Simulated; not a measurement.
# Ca2H2I2, r2SCAN: a self-consistent calculation at fixed positions

Program: an electronic-structure code (development build), plane waves with its own PAW datasets. The cell is strained, with displaced atoms. It was generated, and needn't be a real material.

## Input

Lengths are in Å, energies in eV and positions fractional. Keys for the starting density, mixing and convergence are left out.

```yaml
crystal:
  lattice:
    - [4.072289, 0.008304, -0.118082]
    - [0.008304, 4.059003, 0.083145]
    - [-0.25934, 0.182608, 9.04263]
  atoms:
    - { symbol: Ca, position: [0.986605, 0.425642, 0.204607] }
    - { symbol: Ca, position: [0.484891, 0.02509, 0.860504] }
    - { symbol: H, position: [0.90522, 0.023589, 0.025293] }
    - { symbol: H, position: [0.426298, 0.534616, 0.007487] }
    - { symbol: I, position: [0.955173, 0.509482, 0.660412] }
    - { symbol: I, position: [0.496981, 0.951151, 0.342833] }
kpoints:
  mp_grid: { grid: [5, 5, 2], shift: [0.0, 0.0, 0.0] }
magnetization:
  spin_polarized: false
scf:
  occupations: { method: cold, width: 0.0869 }
  lower_state_search: "off"
hamiltonian:
  pseudopotentials: { kind: paw }
  xc: r2scan
basis:
  ecutwfc: 500
```

## Result

- Free energy: -18738.1597 eV per cell, -3123.0266 eV per atom (its zero depends on the PAW datasets)
- Energy extrapolated to zero smearing: -18738.1597 eV per cell
- Valence electrons: 56
- k-points at the start of the run: 26
- Spin: not polarised

Electrons near each atom are the smooth valence density's integral over a sphere (radii in Å: Ca 1.40, H 0.66, I 1.40). The spheres may overlap, only waves up to 11 Å⁻¹ are summed, and the values aren't ionic charges.

| Atom | Electrons |
|---|---|
| Ca 1 | 8.33 |
| Ca 2 | 8.30 |
| H 3 | 0.64 |
| H 4 | 0.63 |
| I 5 | 15.15 |
| I 6 | 15.20 |

Long-wave Fourier components of the smooth valence density, as its integral over the cell times exp(-iG·r), in electrons:

| h k l | d, Å | Re | Im |
|---|---|---|---|
| 0 0 1 | 9.026 | -6.86 | -1.73 |
| 0 0 2 | 4.513 | -16.4 | 2.95 |
| 1 0 0 | 4.067 | -0.54 | 3.29 |
| 0 1 0 | 4.056 | 0.08 | 0.40 |
| 1 0 -1 | 3.791 | 0.02 | -10.3 |
| 0 1 1 | 3.758 | 2.95 | -13.1 |
| 0 1 -1 | 3.645 | 2.15 | 5.42 |
| 1 0 1 | 3.630 | -3.81 | 6.58 |
| 1 0 -2 | 3.112 | -7.80 | 26.1 |
| 0 1 2 | 3.080 | 0.96 | 27.4 |
| 0 0 3 | 3.009 | 12.5 | 5.38 |
| 0 1 -2 | 2.957 | 6.44 | -24.7 |
| 1 0 2 | 2.938 | -0.36 | -27.5 |
| 1 1 0 | 2.881 | -27.2 | -7.21 |

This state isn't known to be the ground state.
